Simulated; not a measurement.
# Li4Ge2Zr, a composed functional: a self-consistent calculation at fixed positions

Program: an electronic-structure code (development build), plane waves with its own PAW datasets. The cell is disordered. It was generated, and needn't be a real material.

## Input

Lengths are in Å, energies in eV and positions fractional. Keys for the starting density, mixing and convergence are left out.

```yaml
crystal:
  lattice:
    - [4.048939, 0.141602, -0.205633]
    - [1.100039, 6.468016, -0.745469]
    - [0.636002, -0.089849, 5.272646]
  atoms:
    - { symbol: Li, position: [0.10578, 0.636512, 0.525514] }
    - { symbol: Li, position: [0.979797, 0.902644, 0.035351] }
    - { symbol: Li, position: [0.316441, 0.203129, 0.12657] }
    - { symbol: Li, position: [0.91391, 0.053853, 0.596382] }
    - { symbol: Ge, position: [0.725227, 0.384732, 0.377629] }
    - { symbol: Ge, position: [0.497816, 0.866501, 0.361476] }
    - { symbol: Zr, position: [0.596004, 0.561153, 0.909761] }
kpoints:
  mp_grid: { grid: [5, 3, 4], shift: [0.5, 0.0, 0.0] }
magnetization:
  spin_polarized: false
scf:
  occupations: { method: fermi_dirac, width: 0.0112 }
  lower_state_search: "off"
hamiltonian:
  pseudopotentials: { kind: paw }
  xc: { exchange: { rpw86: 0.63, rpbe: 0.37 }, correlation: pbe }
basis:
  ecutwfc: 420
```

## Result

- Free energy: -13668.1922 eV per cell, -1952.5989 eV per atom (its zero depends on the PAW datasets)
- Energy extrapolated to zero smearing: -13668.1911 eV per cell
- Valence electrons: 52
- k-points at the start of the run: 31
- Spin: not polarised

Electrons near each atom are the smooth valence density's integral over a sphere (radii in Å: Li 1.40, Ge 1.40, Zr 1.40). The spheres may overlap, only waves up to 11 Å⁻¹ are summed, and the values aren't ionic charges.

| Atom | Electrons |
|---|---|
| Li 1 | 2.90 |
| Li 2 | 2.74 |
| Li 3 | 2.71 |
| Li 4 | 2.76 |
| Ge 5 | 12.88 |
| Ge 6 | 12.86 |
| Zr 7 | 9.80 |

Long-wave Fourier components of the smooth valence density, as its integral over the cell times exp(-iG·r), in electrons:

| h k l | d, Å | Re | Im |
|---|---|---|---|
| 0 1 0 | 6.410 | -6.71 | 4.99 |
| 0 0 1 | 5.257 | -9.30 | -13.4 |
| 0 1 -1 | 4.341 | -1.71 | 5.21 |
| 1 0 0 | 3.952 | -14.2 | 13.2 |
| 0 1 1 | 3.835 | -4.28 | -2.33 |
| 1 1 0 | 3.744 | 6.58 | -16.9 |
| 1 0 1 | 3.311 | 5.04 | 2.77 |
| 0 2 0 | 3.205 | 4.92 | 13.3 |
| 1 -1 0 | 3.081 | -3.79 | -3.47 |
| 1 1 1 | 3.071 | -7.27 | 7.64 |
| 1 1 -1 | 3.028 | 7.45 | 0.86 |
| 1 0 -1 | 3.026 | -1.56 | -11.7 |
| 0 2 -1 | 2.904 | -14.7 | -16.4 |
| 1 -1 1 | 2.828 | 14.2 | 7.98 |

This state isn't known to be the ground state.
